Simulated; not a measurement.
# Rb2LiAlF6, r2SCAN: a self-consistent calculation at fixed positions

Program: an electronic-structure code (development build), plane waves with its own PAW datasets. The cell is a known structure type with other elements put in, then strained and with its atoms displaced. It was generated, and needn't be a real material.

## Input

Lengths are in Å, energies in eV and positions fractional. Keys for the starting density, mixing and convergence are left out.

```yaml
crystal:
  lattice:
    - [0.177321, 3.986523, 4.18808]
    - [4.111182, 0.010292, 4.355109]
    - [3.993654, 4.036024, 0.12782]
  atoms:
    - { symbol: Rb, position: [0.283759, 0.237595, 0.236462] }
    - { symbol: Rb, position: [0.690206, 0.773141, 0.78503] }
    - { symbol: Li, position: [0.511212, 0.469898, 0.520822] }
    - { symbol: Al, position: [0.975495, 0.020897, 0.955156] }
    - { symbol: F, position: [0.756691, 0.237788, 0.218283] }
    - { symbol: F, position: [0.210267, 0.799838, 0.21467] }
    - { symbol: F, position: [0.222369, 0.800174, 0.735131] }
    - { symbol: F, position: [0.756144, 0.252069, 0.71661] }
    - { symbol: F, position: [0.263477, 0.24697, 0.755813] }
    - { symbol: F, position: [0.796817, 0.707333, 0.233547] }
kpoints:
  mp_grid: { grid: [4, 4, 4], shift: [0.5, 0.0, 0.0] }
magnetization:
  spin_polarized: false
scf:
  occupations: { method: fermi_dirac }
  lower_state_search: "off"
hamiltonian:
  pseudopotentials: { kind: paw }
  xc: r2scan
basis:
  ecutwfc: 500
```

## Result

- Free energy: -12175.1707 eV per cell, -1217.5171 eV per atom (its zero depends on the PAW datasets)
- Energy extrapolated to zero smearing: -12175.1707 eV per cell
- Valence electrons: 66
- k-points at the start of the run: 32
- Spin: not polarised

Electrons near each atom are the smooth valence density's integral over a sphere (radii in Å: Rb 1.40, Li 1.40, Al 1.40, F 0.96). The spheres may overlap, only waves up to 11 Å⁻¹ are summed, and the values aren't ionic charges.

| Atom | Electrons |
|---|---|
| Rb 1 | 7.53 |
| Rb 2 | 7.54 |
| Li 3 | 3.45 |
| Al 4 | 3.25 |
| F 5 | 6.76 |
| F 6 | 6.75 |
| F 7 | 6.81 |
| F 8 | 6.80 |
| F 9 | 6.74 |
| F 10 | 6.73 |

Long-wave Fourier components of the smooth valence density, as its integral over the cell times exp(-iG·r), in electrons:

| h k l | d, Å | Re | Im |
|---|---|---|---|
| 1 1 1 | 4.801 | -0.02 | 0.44 |
| 0 1 0 | 4.781 | 3.26 | -1.41 |
| 0 0 1 | 4.607 | 2.47 | 0.54 |
| 1 0 0 | 4.531 | -0.08 | 0.01 |
| 1 1 0 | 4.199 | 4.06 | -1.07 |
| 1 0 1 | 4.006 | 4.44 | -3.46 |
| 0 1 1 | 3.956 | 4.43 | 3.80 |
| 1 2 1 | 2.989 | 0.16 | -1.21 |
| 0 1 -1 | 2.913 | -0.45 | 0.70 |
| 2 1 1 | 2.884 | -0.78 | 1.51 |
| 1 1 2 | 2.837 | -0.01 | -7.01 |
| 1 -1 0 | 2.793 | -1.14 | -7.65 |
| 1 0 -1 | 2.781 | -1.47 | 3.06 |
| 1 2 0 | 2.563 | 4.79 | -1.24 |

This state isn't known to be the ground state.
